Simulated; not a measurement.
# ZnCs2Cl4O2, a composed functional: a self-consistent calculation at fixed positions

Program: an electronic-structure code (development build), plane waves with its own PAW datasets. The cell is a known structure type with other elements put in, then strained and with its atoms displaced. It was generated, and needn't be a real material.

## Input

Lengths are in Å, energies in eV and positions fractional. Keys for the starting density, mixing and convergence are left out.

```yaml
crystal:
  lattice:
    - [5.85326, 3.826423, 0.046604]
    - [5.875046, -3.860118, -0.065694]
    - [1.042396, -0.086463, -5.684058]
  atoms:
    - { symbol: Zn, position: [0.985885, 0.01518, 0.003417] }
    - { symbol: Cs, position: [0.666307, 0.673521, 0.68496] }
    - { symbol: Cs, position: [0.325265, 0.329718, 0.34381] }
    - { symbol: Cl, position: [0.670473, 0.142975, 0.775204] }
    - { symbol: Cl, position: [0.8722, 0.349361, 0.178776] }
    - { symbol: Cl, position: [0.378641, 0.816088, 0.211158] }
    - { symbol: Cl, position: [0.150151, 0.659793, 0.784545] }
    - { symbol: O, position: [0.126213, 0.120576, 0.77484] }
    - { symbol: O, position: [0.852828, 0.896789, 0.232755] }
kpoints:
  mp_grid: { grid: [3, 3, 3], shift: [0.0, 0.5, 0.0] }
magnetization:
  spin_polarized: false
scf:
  occupations: { method: fermi_dirac }
  lower_state_search: "off"
hamiltonian:
  pseudopotentials: { kind: paw }
  xc: { exchange: r2scan, correlation: pbesol }
basis:
  ecutwfc: 500
```

## Result

- Free energy: -20209.5371 eV per cell, -2245.5041 eV per atom (its zero depends on the PAW datasets)
- Energy extrapolated to zero smearing: -20209.2469 eV per cell
- Valence electrons: 70
- k-points at the start of the run: 14
- Spin: not polarised

Electrons near each atom are the smooth valence density's integral over a sphere (radii in Å: Zn 1.40, Cs 1.40, Cl 1.28, O 0.95). The spheres may overlap, only waves up to 11 Å⁻¹ are summed, and the values aren't ionic charges.

| Atom | Electrons |
|---|---|
| Zn 1 | 11.97 |
| Cs 2 | 6.69 |
| Cs 3 | 6.68 |
| Cl 4 | 6.12 |
| Cl 5 | 6.11 |
| Cl 6 | 6.09 |
| Cl 7 | 6.08 |
| O 8 | 5.41 |
| O 9 | 5.39 |

Long-wave Fourier components of the smooth valence density, as its integral over the cell times exp(-iG·r), in electrons:

| h k l | d, Å | Re | Im |
|---|---|---|---|
| 0 1 0 | 6.396 | 12.4 | -0.37 |
| 1 0 0 | 6.394 | 12.1 | 1.84 |
| 1 1 0 | 5.766 | 11.1 | -0.62 |
| 0 0 1 | 5.681 | 12.0 | 0.83 |
| 0 1 1 | 4.539 | 11.4 | -0.41 |
| 1 1 1 | 4.474 | 13.4 | -1.47 |
| 1 0 1 | 4.418 | 13.2 | 2.87 |
| 1 0 -1 | 4.094 | 13.4 | 1.18 |
| 0 1 -1 | 4.005 | 11.7 | -1.16 |
| 1 -1 0 | 3.842 | 9.78 | 6.21 |
| 1 1 -1 | 3.722 | 12.9 | -3.15 |
| 1 2 0 | 3.438 | 10.5 | 1.24 |
| 2 1 0 | 3.438 | 8.83 | 0.67 |
| 1 -1 -1 | 3.227 | -0.53 | 2.50 |

This state isn't known to be the ground state.
